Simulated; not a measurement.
# NOI, r2SCAN: a self-consistent calculation at fixed positions

Program: an electronic-structure code (development build), plane waves with its own PAW datasets. The system is an isolated atom, molecule or cluster in a periodic box.

## Input

Lengths are in Å, energies in eV and positions fractional. Keys for the starting density, mixing and convergence are left out.

```yaml
crystal:
  lattice:
    - [8.940364, 0.0, 0.0]
    - [0.0, 8.519432, 0.0]
    - [0.0, 0.0, 9.147062]
  atoms:
    - { symbol: "N", position: [0.581987073, 0.43913729, 0.485181832] }
    - { symbol: O, position: [0.592509139, 0.427624371, 0.601717317] }
    - { symbol: I, position: [0.407490861, 0.572375629, 0.398282683] }
kpoints:
  mp_grid: { grid: [1, 1, 1], shift: [0.0, 0.0, 0.0] }
magnetization:
  spin_polarized: false
scf:
  occupations: { method: fermi_dirac }
  lower_state_search: "off"
hamiltonian:
  pseudopotentials: { kind: paw }
  xc: r2scan
basis:
  ecutwfc: 500
```

## Result

- Free energy: -8477.2280 eV per cell, -2825.7427 eV per atom (its zero depends on the PAW datasets)
- Energy extrapolated to zero smearing: -8477.2280 eV per cell
- Valence electrons: 28
- k-points at the start of the run: 1
- Spin: not polarised

Electrons near each atom are the smooth valence density's integral over a sphere (radii in Å: N 1.02, O 0.95, I 1.40). The spheres may overlap, only waves up to 11 Å⁻¹ are summed, and the values aren't ionic charges.

| Atom | Electrons |
|---|---|
| N 1 | 6.02 |
| O 2 | 6.29 |
| I 3 | 15.16 |

Long-wave Fourier components of the smooth valence density, as its integral over the cell times exp(-iG·r), in electrons:

| h k l | d, Å | Re | Im |
|---|---|---|---|
| 0 0 1 | 9.147 | -22.0 | -6.56 |
| 1 0 0 | 8.940 | -22.2 | -3.30 |
| 0 1 0 | 8.519 | -23.6 | 2.70 |
| 1 0 1 | 6.394 | 11.1 | 7.08 |
| 1 0 -1 | 6.394 | 23.9 | -3.10 |
| 0 1 1 | 6.234 | 23.8 | 3.75 |
| 0 1 -1 | 6.234 | 13.6 | -7.07 |
| 1 1 0 | 6.168 | 24.5 | 0.58 |
| 1 -1 0 | 6.168 | 13.0 | 4.60 |
| 1 1 1 | 5.114 | -18.0 | -5.79 |
| 1 1 -1 | 5.114 | -20.8 | 5.16 |
| 1 -1 1 | 5.114 | -0.86 | -5.68 |
| 1 -1 -1 | 5.114 | -19.9 | 0.19 |
| 0 0 2 | 4.574 | 9.17 | 8.57 |

This state isn't known to be the ground state.
